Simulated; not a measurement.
# F6MoNa, a composed functional: a self-consistent calculation at fixed positions

Program: an electronic-structure code (development build), plane waves with its own PAW datasets. The cell matches entry 1535938 of the Crystallography Open Database, at 0.982 times its volume per atom.

## Input

Lengths are in Å, energies in eV and positions fractional. Keys for the starting density, mixing and convergence are left out.

```yaml
crystal:
  lattice:
    - [0.0, 4.07223768, 4.07223768]
    - [4.07223768, 0.0, 4.07223768]
    - [4.07223768, 4.07223768, 0.0]
  atoms:
    - { symbol: F, position: [0.788, 0.212, 0.212] }
    - { symbol: F, position: [0.212, 0.788, 0.212] }
    - { symbol: F, position: [0.212, 0.788, 0.788] }
    - { symbol: F, position: [0.788, 0.212, 0.788] }
    - { symbol: F, position: [0.212, 0.212, 0.788] }
    - { symbol: F, position: [0.788, 0.788, 0.212] }
    - { symbol: Mo, position: [0.0, 0.0, 0.0] }
    - { symbol: Na, position: [0.5, 0.5, 0.5] }
kpoints:
  mp_grid: { grid: [4, 4, 4], shift: [0.0, 0.0, 0.0] }
magnetization:
  spin_polarized: false
scf:
  occupations: { method: fermi_dirac }
  lower_state_search: "off"
hamiltonian:
  pseudopotentials: { kind: paw }
  xc: { exchange: r2scan, correlation: pbe }
basis:
  ecutwfc: 500
```

## Result

- Free energy: -11316.3848 eV per cell, -1414.5481 eV per atom (its zero depends on the PAW datasets)
- Energy extrapolated to zero smearing: -11316.2571 eV per cell
- Valence electrons: 65
- k-points at the start of the run: 8
- Spin: not polarised

Electrons near each atom are the smooth valence density's integral over a sphere (radii in Å: F 0.96, Mo 1.40, Na 1.40). The spheres may overlap, only waves up to 11 Å⁻¹ are summed, and the values aren't ionic charges.

| Atom | Electrons |
|---|---|
| F 1 | 6.92 |
| F 2 | 6.92 |
| F 3 | 6.92 |
| F 4 | 6.92 |
| F 5 | 6.92 |
| F 6 | 6.92 |
| Mo 7 | 16.42 |
| Na 8 | 8.27 |

Long-wave Fourier components of the smooth valence density, as its integral over the cell times exp(-iG·r), in electrons:

| h k l | d, Å | Re | Im |
|---|---|---|---|
| 0 0 1 | 4.702 | 11.7 | 0.00 |
| 0 1 0 | 4.702 | 11.7 | 0.00 |
| 1 0 0 | 4.702 | 11.7 | 0.00 |
| 1 1 1 | 4.702 | 11.7 | 0.00 |
| 0 1 1 | 4.072 | 30.6 | 0.00 |
| 1 0 1 | 4.072 | 30.6 | 0.00 |
| 1 1 0 | 4.072 | 30.6 | 0.00 |
| 0 1 -1 | 2.880 | 5.38 | 0.00 |
| 1 0 -1 | 2.880 | 5.38 | 0.00 |
| 1 1 2 | 2.880 | 5.38 | 0.00 |
| 1 -1 0 | 2.880 | 5.38 | 0.00 |
| 1 2 1 | 2.880 | 5.38 | 0.00 |
| 2 1 1 | 2.880 | 5.38 | 0.00 |
| 1 1 -1 | 2.456 | -1.86 | 0.00 |

This state isn't known to be the ground state.
